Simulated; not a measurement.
# Au4Se8Na4, r2SCAN: a self-consistent calculation at fixed positions

Program: an electronic-structure code (development build), plane waves with its own PAW datasets. The cell is a slab in vacuum. It was generated, and needn't be a real material.

## Input

Lengths are in Å, energies in eV and positions fractional. Keys for the starting density, mixing and convergence are left out.

```yaml
crystal:
  lattice:
    - [7.134013, 0.0, 0.0]
    - [-0.161273, 8.765319, 0.0]
    - [0.0, 0.0, 22.43379088]
  atoms:
    - { symbol: Au, position: [0.056464, 0.638655, 0.45159316] }
    - { symbol: Au, position: [0.520765, 0.083541, 0.60662261] }
    - { symbol: Au, position: [0.688863, 0.396068, 0.46745707] }
    - { symbol: Au, position: [0.951322, 0.830354, 0.62110728] }
    - { symbol: Se, position: [0.224584, 0.846007, 0.52591077] }
    - { symbol: Se, position: [0.413119, 0.329579, 0.53691473] }
    - { symbol: Se, position: [0.526796, 0.172663, 0.38104332] }
    - { symbol: Se, position: [0.36597, 0.69177, 0.38776988] }
    - { symbol: Na, position: [0.015272, 0.409408, 0.60193996] }
    - { symbol: Na, position: [0.60032, 0.863122, 0.45982483] }
    - { symbol: Na, position: [0.494091, 0.61288, 0.62039118] }
    - { symbol: Na, position: [0.150543, 0.165691, 0.45628579] }
    - { symbol: Se, position: [0.856647, 0.566004, 0.51763842] }
    - { symbol: Se, position: [0.819012, 0.087766, 0.54596919] }
    - { symbol: Se, position: [0.937342, 0.394431, 0.39151922] }
    - { symbol: Se, position: [0.984724, 0.946365, 0.37889272] }
kpoints:
  mp_grid: { grid: [3, 2, 1], shift: [0.0, 0.0, 0.0] }
magnetization:
  spin_polarized: false
scf:
  occupations: { method: fermi_dirac }
  lower_state_search: "off"
hamiltonian:
  pseudopotentials: { kind: paw }
  xc: r2scan
efield:
  axis: 3
  dipole_correction: true
  amplitude: 0.048
basis:
  ecutwfc: 500
```

## Result

- Free energy: -102429.7039 eV per cell, -6401.8565 eV per atom (its zero depends on the PAW datasets)
- Energy extrapolated to zero smearing: -102429.4870 eV per cell
- Valence electrons: 240
- k-points at the start of the run: 4
- Spin: not polarised

Electrons near each atom are the smooth valence density's integral over a sphere (radii in Å: Au 1.40, Se 1.40, Na 1.40). The spheres may overlap, only waves up to 11 Å⁻¹ are summed, and the values aren't ionic charges.

| Atom | Electrons |
|---|---|
| Au 1 | 18.03 |
| Au 2 | 17.66 |
| Au 3 | 18.01 |
| Au 4 | 17.61 |
| Se 5 | 14.75 |
| Se 6 | 14.92 |
| Se 7 | 14.63 |
| Se 8 | 14.71 |
| Na 9 | 8.21 |
| Na 10 | 8.21 |
| Na 11 | 8.09 |
| Na 12 | 8.25 |
| Se 13 | 15.75 |
| Se 14 | 14.81 |
| Se 15 | 14.86 |
| Se 16 | 14.60 |

Long-wave Fourier components of the smooth valence density, as the integral over the cell of the density times exp(-iG·r), in electrons:

| h k l | d, Å | Re | Im |
|---|---|---|---|
| 0 0 1 | 22.434 | -205 | -7.77 |
| 0 0 2 | 11.217 | 119 | 11.1 |
| 0 1 0 | 8.765 | -0.50 | 3.33 |
| 0 1 1 | 8.164 | 0.47 | 7.62 |
| 0 1 -1 | 8.164 | 9.43 | -10.3 |
| 0 0 3 | 7.478 | -24.6 | -8.25 |
| 1 0 0 | 7.133 | 16.3 | 15.8 |
| 0 1 2 | 6.907 | -11.4 | -19.1 |
| 0 1 -2 | 6.907 | -18.8 | 13.4 |
| 1 0 1 | 6.798 | -19.8 | -19.3 |
| 1 0 -1 | 6.798 | -9.05 | -8.87 |
| 1 0 2 | 6.019 | 17.5 | 19.2 |
| 1 0 -2 | 6.019 | 2.28 | 0.47 |
| 0 1 3 | 5.689 | 27.1 | 25.9 |

This state isn't known to be the ground state.
